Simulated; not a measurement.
# H3CaNi, r2SCAN: a self-consistent calculation at fixed positions

Program: an electronic-structure code (development build), plane waves with its own PAW datasets. The cell is strained, with displaced atoms. It was generated, and needn't be a real material.

## Input

Lengths are in Å, energies in eV and positions fractional. Keys for the starting density, mixing and convergence are left out.

```yaml
crystal:
  lattice:
    - [3.5433, -0.002512, -0.002591]
    - [-0.002512, 3.547685, -0.002252]
    - [-0.002591, -0.002252, 3.536336]
  atoms:
    - { symbol: H, position: [0.520507, 0.034904, 0.992976] }
    - { symbol: H, position: [0.995324, 0.56947, 0.979255] }
    - { symbol: H, position: [0.042336, 0.949928, 0.451738] }
    - { symbol: Ca, position: [0.490658, 0.580342, 0.443685] }
    - { symbol: Ni, position: [0.073542, 0.924421, 0.941585] }
kpoints:
  mp_grid: { grid: [5, 5, 5], shift: [0.0, 0.0, 0.5] }
magnetization:
  spin_polarized: false
scf:
  occupations: { method: fermi_dirac, width: 0.1464 }
  lower_state_search: "off"
hamiltonian:
  pseudopotentials: { kind: paw }
  xc: r2scan
basis:
  ecutwfc: 500
```

## Result

- Free energy: -7716.0462 eV per cell, -1543.2092 eV per atom (its zero depends on the PAW datasets)
- Energy extrapolated to zero smearing: -7716.0158 eV per cell
- Valence electrons: 31
- k-points at the start of the run: 63
- Spin: not polarised

Electrons near each atom are the smooth valence density's integral over a sphere (radii in Å: H 0.66, Ca 1.40, Ni 1.38). The spheres may overlap, only waves up to 11 Å⁻¹ are summed, and the values aren't ionic charges.

| Atom | Electrons |
|---|---|
| H 1 | 0.68 |
| H 2 | 0.88 |
| H 3 | 0.71 |
| Ca 4 | 8.66 |
| Ni 5 | 18.33 |

Long-wave Fourier components of the smooth valence density, as its integral over the cell times exp(-iG·r), in electrons:

| h k l | d, Å | Re | Im |
|---|---|---|---|
| 0 1 0 | 3.548 | 8.22 | 10.4 |
| 1 0 0 | 3.543 | 7.51 | -7.06 |
| 0 0 1 | 3.536 | 8.53 | 2.96 |
| 1 -1 0 | 2.509 | 10.6 | -8.18 |
| 0 1 -1 | 2.506 | 14.8 | -2.04 |
| 1 1 0 | 2.505 | 16.1 | -1.37 |
| 1 0 -1 | 2.505 | 12.4 | -10.1 |
| 0 1 1 | 2.503 | 12.4 | 8.27 |
| 1 0 1 | 2.501 | 16.0 | 0.84 |
| 1 -1 -1 | 2.046 | -2.14 | -10.9 |
| 1 1 -1 | 2.046 | 6.12 | -0.45 |
| 1 -1 1 | 2.046 | 5.33 | -8.97 |
| 1 1 1 | 2.042 | 4.82 | 4.44 |
| 0 2 0 | 1.774 | 7.87 | 4.98 |

This state isn't known to be the ground state.
